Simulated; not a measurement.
# BC4GeLi, a composed functional: a self-consistent calculation at fixed positions

Program: an electronic-structure code (development build), plane waves with its own PAW datasets. The cell is a known structure type with other elements put in, then strained and with its atoms displaced. It was generated, and needn't be a real material.

## Input

Lengths are in Å, energies in eV and positions fractional. Keys for the starting density, mixing and convergence are left out.

```yaml
crystal:
  lattice:
    - [0.079944, 4.543297, -0.040051]
    - [4.377271, 0.079944, 0.101399]
    - [2.150884, 2.34232, -3.39852]
  atoms:
    - { symbol: B, position: [0.777022, 0.284781, 0.461618] }
    - { symbol: C, position: [0.401666, 0.274376, 0.745829] }
    - { symbol: C, position: [0.680137, 0.119485, 0.30824] }
    - { symbol: C, position: [0.853147, 0.94911, 0.747253] }
    - { symbol: C, position: [0.039782, 0.548082, 0.269273] }
    - { symbol: Ge, position: [0.030763, 0.988465, 0.983866] }
    - { symbol: Li, position: [0.504919, 0.471859, 0.018947] }
kpoints:
  mp_grid: { grid: [5, 5, 5], shift: [0.0, 0.0, 0.5] }
magnetization:
  spin_polarized: false
scf:
  occupations: { method: fermi_dirac }
  lower_state_search: "off"
hamiltonian:
  pseudopotentials: { kind: paw }
  xc: { exchange: r2scan, correlation: pbe }
basis:
  ecutwfc: 500
```

## Result

- Free energy: -5653.8690 eV per cell, -807.6956 eV per atom (its zero depends on the PAW datasets)
- Energy extrapolated to zero smearing: -5653.8159 eV per cell
- Valence electrons: 36
- k-points at the start of the run: 63
- Spin: not polarised

Electrons near each atom are the smooth valence density's integral over a sphere (radii in Å: B 1.15, C 1.06, Ge 1.40, Li 1.40). The spheres may overlap, only waves up to 11 Å⁻¹ are summed, and the values aren't ionic charges.

| Atom | Electrons |
|---|---|
| B 1 | 5.12 |
| C 2 | 4.15 |
| C 3 | 3.95 |
| C 4 | 3.82 |
| C 5 | 4.26 |
| Ge 6 | 15.15 |
| Li 7 | 3.69 |

Long-wave Fourier components of the smooth valence density, as its integral over the cell times exp(-iG·r), in electrons:

| h k l | d, Å | Re | Im |
|---|---|---|---|
| 1 0 1 | 3.818 | 9.99 | -5.64 |
| 0 1 0 | 3.765 | 9.75 | -4.34 |
| 1 0 0 | 3.752 | 9.66 | 2.21 |
| 0 1 1 | 3.611 | 8.80 | 7.05 |
| 0 0 1 | 3.426 | 9.34 | 0.48 |
| 1 1 1 | 3.208 | 9.32 | 0.11 |
| 1 -1 0 | 3.093 | 8.84 | -2.66 |
| 1 1 0 | 2.366 | 9.64 | 4.47 |
| 1 -1 1 | 2.350 | 12.2 | 4.11 |
| 1 1 2 | 2.318 | 11.0 | -4.52 |
| 2 0 1 | 2.270 | 5.64 | -2.60 |
| 1 -1 -1 | 2.245 | 9.84 | -8.79 |
| 0 2 1 | 2.186 | 6.43 | 1.00 |
| 0 1 -1 | 2.064 | 5.88 | -1.12 |

This state isn't known to be the ground state.
